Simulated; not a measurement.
# Mn2O4, a composed functional: a self-consistent calculation at fixed positions

Program: an electronic-structure code (development build), plane waves with its own PAW datasets. The cell matches entry 1514232 of the Crystallography Open Database, at 0.977 times its volume per atom.

## Input

Lengths are in Å, energies in eV and positions fractional. Keys for the starting density, mixing and convergence are left out.

```yaml
crystal:
  lattice:
    - [4.360584, 0.0, 0.0]
    - [0.0, 4.360584, 0.0]
    - [0.0, 0.0, 2.837604]
  atoms:
    - { symbol: Mn, position: [0.0, 0.0, 0.0], spin: 4.5 }
    - { symbol: Mn, position: [0.5, 0.5, 0.5], spin: -4.5 }
    - { symbol: O, position: [0.303, 0.303, 0.0], spin: 0.0 }
    - { symbol: O, position: [0.197, 0.803, 0.5], spin: 0.0 }
    - { symbol: O, position: [0.697, 0.697, 0.0], spin: 0.0 }
    - { symbol: O, position: [0.803, 0.197, 0.5], spin: 0.0 }
kpoints:
  mp_grid: { grid: [3, 3, 4], shift: [0, 0, 0] }
magnetization:
  spin_polarized: true
scf:
  occupations: { method: fermi_dirac, width: 0.0108 }
hamiltonian:
  pseudopotentials: { kind: paw }
  xc: { preset: r2scan0, exx: 0.209 }
basis:
  ecutwfc: 500
```

## Result

The hybrid ran on the mesh above. Its free energy and density were then corrected to a 4×4×6 mesh, by adding the change that an r2SCAN run showed between the two meshes.

- Free energy: -10079.0576 eV per cell, -1679.8429 eV per atom (its zero depends on the PAW datasets)
- Valence electrons: 54
- k-points at the start of the run: 12
- Spin: collinear
- Total spin moment of the cell: about 0.0 μB

Electrons near each atom are the smooth valence density's integral over a sphere (radii in Å: Mn 1.40, O 0.95). The spheres may overlap, only waves up to 11 Å⁻¹ are summed, and the values aren't ionic charges. The spin moments are the program's own, from other spheres that don't overlap.

| Atom | Electrons | Spin moment, μB |
|---|---|---|
| Mn 1 | 16.05 | 2.55 |
| Mn 2 | 16.05 | -2.55 |
| O 3 | 5.84 | -0.02 |
| O 4 | 5.84 | 0.02 |
| O 5 | 5.84 | -0.02 |
| O 6 | 5.84 | 0.02 |

Long-wave Fourier components of the smooth valence density, as its integral over the cell times exp(-iG·r), in electrons:

| h k l | d, Å | Re | Im |
|---|---|---|---|
| 1 1 0 | 3.083 | 22.3 | 0.00 |
| 1 -1 0 | 3.083 | 22.3 | 0.00 |
| 0 1 1 | 2.378 | 12.3 | 0.00 |
| 0 1 -1 | 2.378 | 12.3 | 0.00 |
| 1 0 1 | 2.378 | 12.3 | 0.00 |
| 1 0 -1 | 2.378 | 12.3 | 0.00 |
| 0 2 0 | 2.180 | 5.45 | 0.00 |
| 2 0 0 | 2.180 | 5.45 | 0.00 |
| 1 1 1 | 2.088 | -11.6 | 0.00 |
| 1 1 -1 | 2.088 | -11.6 | 0.00 |
| 1 -1 1 | 2.088 | 11.6 | 0.00 |
| 1 -1 -1 | 2.088 | 11.6 | 0.00 |
| 1 2 0 | 1.950 | 6.92 | 0.00 |
| 1 -2 0 | 1.950 | -6.92 | 0.00 |

This state isn't known to be the ground state.
